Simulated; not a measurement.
# S2CrCu, r2SCAN: a self-consistent calculation at fixed positions

Program: an electronic-structure code (development build), plane waves with its own PAW datasets. The cell is a known structure type with other elements put in, at an estimated volume. It was generated, and needn't be a real material.

## Input

Lengths are in Å, energies in eV and positions fractional. Keys for the starting density, mixing and convergence are left out.

```yaml
crystal:
  lattice:
    - [3.52403699, 0.0, 0.0]
    - [-1.76201799, 3.05190561, 0.0]
    - [-1.76201799, 1.01730187, 6.18975597]
  atoms:
    - { symbol: S, position: [0.261, 0.739, 0.783] }
    - { symbol: Cr, position: [0.0, 0.0, 0.0] }
    - { symbol: Cu, position: [0.144, 0.856, 0.432] }
    - { symbol: S, position: [0.739, 0.261, 0.217] }
kpoints:
  mp_grid: { grid: [6, 6, 3], shift: [0.0, 0.0, 0.0] }
magnetization:
  spin_polarized: false
scf:
  occupations: { method: fermi_dirac }
  lower_state_search: "off"
hamiltonian:
  pseudopotentials: { kind: paw }
  xc: r2scan
basis:
  ecutwfc: 500
```

## Result

- Free energy: -11826.7226 eV per cell, -2956.6807 eV per atom (its zero depends on the PAW datasets)
- Energy extrapolated to zero smearing: -11826.6311 eV per cell
- Valence electrons: 45
- k-points at the start of the run: 34
- Spin: not polarised

Electrons near each atom are the smooth valence density's integral over a sphere (radii in Å: S 1.32, Cr 1.40, Cu 1.40). The spheres may overlap, only waves up to 11 Å⁻¹ are summed, and the values aren't ionic charges.

| Atom | Electrons |
|---|---|
| S 1 | 5.46 |
| Cr 2 | 13.38 |
| Cu 3 | 18.64 |
| S 4 | 5.52 |

Long-wave Fourier components of the smooth valence density, as its integral over the cell times exp(-iG·r), in electrons:

| h k l | d, Å | Re | Im |
|---|---|---|---|
| 0 0 1 | 6.190 | -1.55 | -7.27 |
| 0 0 2 | 3.095 | 14.1 | 11.1 |
| 1 0 0 | 3.011 | 18.0 | -11.5 |
| 0 1 0 | 3.011 | 18.0 | 11.5 |
| 1 -1 -1 | 3.011 | 18.0 | 11.5 |
| 0 1 1 | 2.899 | 0.87 | -13.9 |
| 1 0 -1 | 2.899 | 0.87 | 13.9 |
| 1 -1 0 | 2.899 | 0.87 | -13.9 |
| 1 0 1 | 2.550 | -0.10 | 6.16 |
| 1 -1 -2 | 2.550 | -0.10 | -6.16 |
| 0 1 -1 | 2.550 | -0.10 | -6.16 |
| 1 0 -2 | 2.358 | 4.31 | -12.6 |
| 1 -1 1 | 2.358 | 4.31 | 12.6 |
| 0 1 2 | 2.358 | 4.31 | 12.6 |

This state isn't known to be the ground state.
